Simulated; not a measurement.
# F6SrTl2Rh, a composed functional: a self-consistent calculation at fixed positions

Program: an electronic-structure code (development build), plane waves with its own PAW datasets. The cell is a known structure type with other elements put in, at an estimated volume. It was generated, and needn't be a real material.

## Input

Lengths are in Å, energies in eV and positions fractional. Keys for the starting density, mixing and convergence are left out.

```yaml
crystal:
  lattice:
    - [0.0, 4.3175996, 4.3175996]
    - [4.3175996, 0.0, 4.3175996]
    - [4.3175996, 4.3175996, 0.0]
  atoms:
    - { symbol: F, position: [0.767, 0.233, 0.233] }
    - { symbol: F, position: [0.233, 0.767, 0.233] }
    - { symbol: F, position: [0.233, 0.767, 0.767] }
    - { symbol: F, position: [0.767, 0.233, 0.767] }
    - { symbol: F, position: [0.233, 0.233, 0.767] }
    - { symbol: F, position: [0.767, 0.767, 0.233] }
    - { symbol: Sr, position: [0.5, 0.5, 0.5] }
    - { symbol: Tl, position: [0.25, 0.25, 0.25] }
    - { symbol: Tl, position: [0.75, 0.75, 0.75] }
    - { symbol: Rh, position: [0.0, 0.0, 0.0] }
kpoints:
  mp_grid: { grid: [4, 4, 4], shift: [0.0, 0.0, 0.0] }
magnetization:
  spin_polarized: false
scf:
  occupations: { method: cold, width: 0.1714 }
  lower_state_search: "off"
hamiltonian:
  pseudopotentials: { kind: paw }
  xc: { exchange: { rpbe: 0.2, pbe: 0.8 }, correlation: pbe }
basis:
  ecutwfc: 420
```

## Result

- Free energy: -37700.5570 eV per cell, -3770.0557 eV per atom (its zero depends on the PAW datasets)
- Energy extrapolated to zero smearing: -37700.5433 eV per cell
- Valence electrons: 95
- k-points at the start of the run: 8
- Spin: not polarised

Electrons near each atom are the smooth valence density's integral over a sphere (radii in Å: F 0.96, Sr 1.40, Tl 1.40, Rh 1.40). The spheres may overlap, only waves up to 11 Å⁻¹ are summed, and the values aren't ionic charges.

| Atom | Electrons |
|---|---|
| F 1 | 6.72 |
| F 2 | 6.72 |
| F 3 | 6.72 |
| F 4 | 6.72 |
| F 5 | 6.72 |
| F 6 | 6.72 |
| Sr 7 | 8.25 |
| Tl 8 | 11.12 |
| Tl 9 | 11.12 |
| Rh 10 | 16.60 |

Long-wave Fourier components of the smooth valence density, as its integral over the cell times exp(-iG·r), in electrons:

| h k l | d, Å | Re | Im |
|---|---|---|---|
| 0 0 1 | 4.986 | 11.0 | 0.00 |
| 0 1 0 | 4.986 | 11.0 | 0.00 |
| 1 0 0 | 4.986 | 11.0 | 0.00 |
| 1 1 1 | 4.986 | 11.0 | 0.00 |
| 0 1 1 | 4.318 | 14.2 | 0.00 |
| 1 0 1 | 4.318 | 14.2 | 0.00 |
| 1 1 0 | 4.318 | 14.2 | 0.00 |
| 0 1 -1 | 3.053 | 19.0 | 0.00 |
| 1 0 -1 | 3.053 | 19.0 | 0.00 |
| 1 1 2 | 3.053 | 19.0 | 0.00 |
| 1 2 1 | 3.053 | 19.0 | 0.00 |
| 1 -1 0 | 3.053 | 19.0 | 0.00 |
| 2 1 1 | 3.053 | 19.0 | 0.00 |
| 1 1 -1 | 2.604 | 4.45 | 0.00 |

This state isn't known to be the ground state.
